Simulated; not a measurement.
# HgF2, a composed functional: a self-consistent calculation at fixed positions

Program: an electronic-structure code (development build), plane waves with its own PAW datasets. The cell is strained, with displaced atoms. It was generated, and needn't be a real material.

## Input

Lengths are in Å, energies in eV and positions fractional. Keys for the starting density, mixing and convergence are left out.

```yaml
crystal:
  lattice:
    - [-0.010573, 2.786985, 2.785486]
    - [2.745749, 0.012633, 2.76228]
    - [2.762833, 2.780863, -0.004451]
  atoms:
    - { symbol: Hg, position: [0.930803, 0.998145, 0.98397] }
    - { symbol: F, position: [0.235927, 0.250095, 0.279403] }
    - { symbol: F, position: [0.767454, 0.71859, 0.764808] }
kpoints:
  mp_grid: { grid: [6, 6, 6], shift: [0.0, 0.5, 0.0] }
magnetization:
  spin_polarized: false
scf:
  occupations: { method: gaussian, width: 0.0102 }
  lower_state_search: "off"
hamiltonian:
  pseudopotentials: { kind: paw }
  xc: { exchange: rpw86, correlation: lda }
basis:
  ecutwfc: 420
```

## Result

- Free energy: -15636.6976 eV per cell, -5212.2325 eV per atom (its zero depends on the PAW datasets)
- Energy extrapolated to zero smearing: -15636.6976 eV per cell
- Valence electrons: 34
- k-points at the start of the run: 108
- Spin: not polarised

Electrons near each atom are the smooth valence density's integral over a sphere (radii in Å: Hg 1.40, F 0.96). The spheres may overlap, only waves up to 11 Å⁻¹ are summed, and the values aren't ionic charges.

| Atom | Electrons |
|---|---|
| Hg 1 | 18.38 |
| F 2 | 6.70 |
| F 3 | 6.71 |

Long-wave Fourier components of the smooth valence density, as its integral over the cell times exp(-iG·r), in electrons:

| h k l | d, Å | Re | Im |
|---|---|---|---|
| 1 0 0 | 3.215 | 13.1 | 5.50 |
| 0 0 1 | 3.206 | 12.5 | 1.37 |
| 1 1 1 | 3.199 | 11.7 | 6.76 |
| 0 1 0 | 3.179 | 11.9 | 0.05 |
| 1 0 1 | 2.778 | -0.35 | 7.52 |
| 1 1 0 | 2.776 | 0.05 | 4.12 |
| 0 1 1 | 2.760 | 1.18 | 1.72 |
| 2 1 1 | 1.970 | 12.1 | 5.94 |
| 1 0 -1 | 1.967 | 15.0 | 3.52 |
| 1 1 2 | 1.960 | 13.8 | 3.17 |
| 0 1 -1 | 1.957 | 15.2 | 1.15 |
| 1 -1 0 | 1.955 | 14.5 | 2.31 |
| 1 2 1 | 1.947 | 14.1 | 4.41 |
| 2 1 0 | 1.681 | 3.02 | 4.39 |

This state isn't known to be the ground state.
